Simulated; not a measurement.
# La2Ge4B2Li, r2SCAN: a self-consistent calculation at fixed positions

Program: an electronic-structure code (development build), plane waves with its own PAW datasets. The cell is a known structure type with other elements put in, then strained and with its atoms displaced. It was generated, and needn't be a real material.

## Input

Lengths are in Å, energies in eV and positions fractional. Keys for the starting density, mixing and convergence are left out.

```yaml
crystal:
  lattice:
    - [4.047641, 0.102228, 0.063945]
    - [1.764103, -9.642776, -0.031475]
    - [-0.067403, -0.026324, -4.349493]
  atoms:
    - { symbol: La, position: [0.172017, 0.668764, 0.994368] }
    - { symbol: La, position: [0.835108, 0.327294, 0.999448] }
    - { symbol: Ge, position: [0.052155, 0.88434, 0.505475] }
    - { symbol: Ge, position: [0.939411, 0.116769, 0.497787] }
    - { symbol: Ge, position: [0.44492, 0.111105, 0.00124] }
    - { symbol: Ge, position: [0.564663, 0.887355, 0.007025] }
    - { symbol: B, position: [0.291857, 0.424451, 0.493719] }
    - { symbol: B, position: [0.716394, 0.572527, 0.499707] }
    - { symbol: Li, position: [0.008737, 0.996242, 0.993125] }
kpoints:
  mp_grid: { grid: [5, 2, 4], shift: [0.5, 0.5, 0.5] }
magnetization:
  spin_polarized: false
scf:
  occupations: { method: fermi_dirac, width: 0.0978 }
  lower_state_search: "off"
hamiltonian:
  pseudopotentials: { kind: paw }
  xc: r2scan
basis:
  ecutwfc: 500
```

## Result

- Free energy: -30256.1046 eV per cell, -3361.7894 eV per atom (its zero depends on the PAW datasets)
- Energy extrapolated to zero smearing: -30256.0254 eV per cell
- Valence electrons: 87
- k-points at the start of the run: 20
- Spin: not polarised

Electrons near each atom are the smooth valence density's integral over a sphere (radii in Å: La 1.40, Ge 1.40, B 1.15, Li 1.40). The spheres may overlap, only waves up to 11 Å⁻¹ are summed, and the values aren't ionic charges.

| Atom | Electrons |
|---|---|
| La 1 | 8.25 |
| La 2 | 8.25 |
| Ge 3 | 13.12 |
| Ge 4 | 13.12 |
| Ge 5 | 13.31 |
| Ge 6 | 13.31 |
| B 7 | 2.19 |
| B 8 | 2.19 |
| Li 9 | 4.01 |

Long-wave Fourier components of the smooth valence density, as its integral over the cell times exp(-iG·r), in electrons:

| h k l | d, Å | Re | Im |
|---|---|---|---|
| 0 1 0 | 9.684 | 28.9 | -0.07 |
| 0 2 0 | 4.842 | 3.66 | -0.01 |
| 0 0 1 | 4.348 | 11.2 | -0.09 |
| 1 0 0 | 3.998 | 7.37 | 0.95 |
| 0 1 1 | 3.983 | 0.18 | -0.06 |
| 0 1 -1 | 3.950 | 0.81 | 0.35 |
| 1 1 0 | 3.917 | 7.22 | 0.88 |
| 1 -1 0 | 3.509 | -5.93 | 0.75 |
| 1 2 0 | 3.349 | -6.70 | 0.34 |
| 0 2 1 | 3.253 | -3.58 | -0.11 |
| 0 3 0 | 3.228 | -11.8 | 0.43 |
| 0 2 -1 | 3.217 | -3.56 | 0.09 |
| 1 0 -1 | 2.992 | -30.2 | -0.98 |
| 1 1 -1 | 2.951 | -29.1 | -0.89 |

This state isn't known to be the ground state.
